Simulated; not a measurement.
# SrCl2, PBE: a self-consistent calculation at fixed positions

Program: an electronic-structure code (development build), plane waves with its own PAW datasets. The cell is strained, with displaced atoms. It was generated, and needn't be a real material.

## Input

Lengths are in Å, energies in eV and positions fractional. Keys for the starting density, mixing and convergence are left out.

```yaml
crystal:
  lattice:
    - [-0.037956, 3.490562, 3.458027]
    - [3.513102, -0.003826, 3.423897]
    - [3.553316, 3.496646, -0.04404]
  atoms:
    - { symbol: Sr, position: [0.001252, 0.992658, 0.005392] }
    - { symbol: Cl, position: [0.251645, 0.246724, 0.24443] }
    - { symbol: Cl, position: [0.751853, 0.749173, 0.767332] }
kpoints:
  mp_grid: { grid: [5, 5, 5], shift: [0.5, 0.5, 0.0] }
magnetization:
  spin_polarized: false
scf:
  occupations: { method: fermi_dirac }
  lower_state_search: "off"
hamiltonian:
  pseudopotentials: { kind: paw }
  xc: pbe
basis:
  ecutwfc: 420
```

## Result

- Free energy: -5710.7035 eV per cell, -1903.5678 eV per atom (its zero depends on the PAW datasets)
- Energy extrapolated to zero smearing: -5710.7035 eV per cell
- Valence electrons: 24
- k-points at the start of the run: 63
- Spin: not polarised

Electrons near each atom are the smooth valence density's integral over a sphere (radii in Å: Sr 1.40, Cl 1.28). The spheres may overlap, only waves up to 11 Å⁻¹ are summed, and the values aren't ionic charges.

| Atom | Electrons |
|---|---|
| Sr 1 | 7.96 |
| Cl 2 | 6.26 |
| Cl 3 | 6.26 |

Long-wave Fourier components of the smooth valence density, as its integral over the cell times exp(-iG·r), in electrons:

| h k l | d, Å | Re | Im |
|---|---|---|---|
| 0 0 1 | 4.080 | 6.89 | -0.24 |
| 1 0 0 | 4.070 | 6.17 | -0.05 |
| 0 1 0 | 4.018 | 6.17 | 0.28 |
| 1 1 1 | 4.012 | 5.30 | 0.05 |
| 0 1 1 | 3.551 | -3.24 | 0.28 |
| 1 0 1 | 3.495 | -3.17 | 0.19 |
| 1 1 0 | 3.462 | -3.15 | 0.19 |
| 1 0 -1 | 2.507 | 8.83 | 0.23 |
| 1 1 2 | 2.492 | 8.66 | -0.47 |
| 1 -1 0 | 2.490 | 8.71 | -0.32 |
| 0 1 -1 | 2.463 | 8.52 | 0.53 |
| 2 1 1 | 2.456 | 8.46 | -0.24 |
| 1 2 1 | 2.452 | 8.42 | 0.07 |
| 0 1 2 | 2.148 | 2.21 | -0.03 |

This state isn't known to be the ground state.
